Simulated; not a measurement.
# InPd2Tb, PBE: a self-consistent calculation at fixed positions

Program: an electronic-structure code (development build), plane waves with its own PAW datasets. The cell is a known structure type with other elements put in, at an estimated volume. It was generated, and needn't be a real material.

## Input

Lengths are in Å, energies in eV and positions fractional. Keys for the starting density, mixing and convergence are left out.

```yaml
crystal:
  lattice:
    - [0.0, 3.352402, 3.352402]
    - [3.352402, 0.0, 3.352402]
    - [3.352402, 3.352402, 0.0]
  atoms:
    - { symbol: In, position: [0.0, 0.0, 0.0] }
    - { symbol: Pd, position: [0.25, 0.25, 0.25] }
    - { symbol: Pd, position: [0.75, 0.75, 0.75] }
    - { symbol: Tb, position: [0.5, 0.5, 0.5] }
kpoints:
  mp_grid: { grid: [5, 5, 5], shift: [0.0, 0.0, 0.0] }
magnetization:
  spin_polarized: false
scf:
  occupations: { method: fermi_dirac, width: 0.0828 }
  lower_state_search: "off"
hamiltonian:
  pseudopotentials: { kind: paw }
  xc: pbe
basis:
  ecutwfc: 420
```

## Result

- Free energy: -29484.9281 eV per cell, -7371.2320 eV per atom (its zero depends on the PAW datasets)
- Energy extrapolated to zero smearing: -29484.5934 eV per cell
- Valence electrons: 68
- k-points at the start of the run: 10
- Spin: not polarised

Electrons near each atom are the smooth valence density's integral over a sphere (radii in Å: In 1.40, Pd 1.40, Tb 1.40). The spheres may overlap, only waves up to 11 Å⁻¹ are summed, and the values aren't ionic charges.

| Atom | Electrons |
|---|---|
| In 1 | 11.56 |
| Pd 2 | 17.33 |
| Pd 3 | 17.33 |
| Tb 4 | 17.01 |

Long-wave Fourier components of the smooth valence density, as its integral over the cell times exp(-iG·r), in electrons:

| h k l | d, Å | Re | Im |
|---|---|---|---|
| 0 0 1 | 3.871 | -4.62 | 0.00 |
| 0 1 0 | 3.871 | -4.62 | 0.00 |
| 1 0 0 | 3.871 | -4.62 | 0.00 |
| 1 1 1 | 3.871 | -4.62 | 0.00 |
| 0 1 1 | 3.352 | -4.43 | 0.00 |
| 1 0 1 | 3.352 | -4.43 | 0.00 |
| 1 1 0 | 3.352 | -4.43 | 0.00 |
| 0 1 -1 | 2.370 | 33.9 | 0.00 |
| 1 0 -1 | 2.370 | 33.9 | 0.00 |
| 1 1 2 | 2.370 | 33.9 | 0.00 |
| 1 2 1 | 2.370 | 33.9 | 0.00 |
| 1 -1 0 | 2.370 | 33.9 | 0.00 |
| 2 1 1 | 2.370 | 33.9 | 0.00 |
| 0 1 2 | 2.022 | -3.01 | 0.00 |

This state isn't known to be the ground state.
